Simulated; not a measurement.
# Th2S2O2, PBE: a self-consistent calculation at fixed positions

Program: an electronic-structure code (development build), plane waves with its own PAW datasets. The cell is a known structure type with other elements put in, at an estimated volume. It was generated, and needn't be a real material.

## Input

Lengths are in Å, energies in eV and positions fractional. Keys for the starting density, mixing and convergence are left out.

```yaml
crystal:
  lattice:
    - [3.863852, 0.0, 0.0]
    - [0.0, 3.863852, 0.0]
    - [0.0, 0.0, 6.751162]
  atoms:
    - { symbol: Th, position: [0.25, 0.25, 0.18955] }
    - { symbol: Th, position: [0.75, 0.75, 0.81045] }
    - { symbol: S, position: [0.25, 0.25, 0.6367] }
    - { symbol: S, position: [0.75, 0.75, 0.3633] }
    - { symbol: O, position: [0.75, 0.25, 0.0] }
    - { symbol: O, position: [0.25, 0.75, 0.0] }
kpoints:
  mp_grid: { grid: [5, 5, 3], shift: [0.0, 0.0, 0.5] }
magnetization:
  spin_polarized: false
scf:
  occupations: { method: fermi_dirac, width: 0.1328 }
  lower_state_search: "off"
hamiltonian:
  pseudopotentials: { kind: paw }
  xc: pbe
basis:
  ecutwfc: 420
```

## Result

- Free energy: -29419.1225 eV per cell, -4903.1871 eV per atom (its zero depends on the PAW datasets)
- Energy extrapolated to zero smearing: -29419.1216 eV per cell
- Valence electrons: 48
- k-points at the start of the run: 12
- Spin: not polarised

Electrons near each atom are the smooth valence density's integral over a sphere (radii in Å: Th 1.40, S 1.32, O 0.95). The spheres may overlap, only waves up to 11 Å⁻¹ are summed, and the values aren't ionic charges.

| Atom | Electrons |
|---|---|
| Th 1 | 8.68 |
| Th 2 | 8.68 |
| S 3 | 5.45 |
| S 4 | 5.45 |
| O 5 | 5.83 |
| O 6 | 5.83 |

Long-wave Fourier components of the smooth valence density, as its integral over the cell times exp(-iG·r), in electrons:

| h k l | d, Å | Re | Im |
|---|---|---|---|
| 0 0 1 | 6.751 | 11.5 | 0.00 |
| 0 0 2 | 3.376 | 1.68 | 0.00 |
| 0 1 1 | 3.353 | -3.92 | 0.00 |
| 0 1 -1 | 3.353 | 3.92 | 0.00 |
| 1 0 1 | 3.353 | -3.92 | 0.00 |
| 1 0 -1 | 3.353 | 3.92 | 0.00 |
| 1 1 0 | 2.732 | -2.33 | 0.00 |
| 1 -1 0 | 2.732 | 2.33 | 0.00 |
| 0 1 2 | 2.542 | -7.40 | 0.00 |
| 0 1 -2 | 2.542 | 7.40 | 0.00 |
| 1 0 2 | 2.542 | -7.40 | 0.00 |
| 1 0 -2 | 2.542 | 7.40 | 0.00 |
| 1 1 1 | 2.533 | 8.49 | 0.00 |
| 1 1 -1 | 2.533 | 8.49 | 0.00 |

This state isn't known to be the ground state.
